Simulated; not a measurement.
# MgEu, a composed functional: a self-consistent calculation at fixed positions

Program: an electronic-structure code (development build), plane waves with its own PAW datasets. The cell is a known structure type with other elements put in, then strained and with its atoms displaced. It was generated, and needn't be a real material.

## Input

Lengths are in Å, energies in eV and positions fractional. Keys for the starting density, mixing and convergence are left out.

```yaml
crystal:
  lattice:
    - [3.579524, -0.136979, -0.119562]
    - [-0.136979, 3.714979, 0.163787]
    - [-0.119562, 0.163787, 3.693035]
  atoms:
    - { symbol: Mg, position: [0.018785, 0.014911, 0.013962] }
    - { symbol: Eu, position: [0.486407, 0.511213, 0.510627] }
kpoints:
  mp_grid: { grid: [5, 5, 5], shift: [0.5, 0.5, 0.0] }
magnetization:
  spin_polarized: false
scf:
  occupations: { method: fermi_dirac }
  lower_state_search: standard
hamiltonian:
  pseudopotentials: { kind: paw }
  xc: { exchange: r2scan, correlation: pbe }
basis:
  ecutwfc: 500
```

## Result

- Free energy: -10697.8860 eV per cell, -5348.9430 eV per atom (its zero depends on the PAW datasets)
- Energy extrapolated to zero smearing: -10697.8351 eV per cell
- Valence electrons: 27
- k-points at the start of the run: 63
- Spin: not polarised

Electrons near each atom are the smooth valence density's integral over a sphere (radii in Å: Mg 1.40, Eu 1.40). The spheres may overlap, only waves up to 11 Å⁻¹ are summed, and the values aren't ionic charges.

| Atom | Electrons |
|---|---|
| Mg 1 | 9.09 |
| Eu 2 | 14.77 |

Long-wave Fourier components of the smooth valence density, as its integral over the cell times exp(-iG·r), in electrons:

| h k l | d, Å | Re | Im |
|---|---|---|---|
| 0 1 0 | 3.697 | -3.46 | 0.06 |
| 0 0 1 | 3.677 | -3.42 | 0.06 |
| 1 0 0 | 3.567 | -3.30 | -1.85 |
| 0 1 1 | 2.725 | 15.2 | -2.41 |
| 1 -1 0 | 2.663 | 15.0 | 1.15 |
| 1 0 -1 | 2.642 | 15.0 | 1.07 |
| 0 1 -1 | 2.503 | 14.4 | -0.07 |
| 1 0 1 | 2.486 | 14.2 | -1.17 |
| 1 1 0 | 2.481 | 14.2 | -1.23 |
| 1 -1 -1 | 2.275 | -0.94 | -1.20 |
| 1 1 1 | 2.070 | -0.70 | -1.40 |
| 1 -1 1 | 2.055 | -0.41 | -1.20 |
| 1 1 -1 | 2.043 | -0.38 | -1.21 |
| 0 2 0 | 1.849 | 10.5 | -1.74 |

A later search on this cell and these settings reached a state 1.3 meV per atom lower, so the state above isn't the ground state.
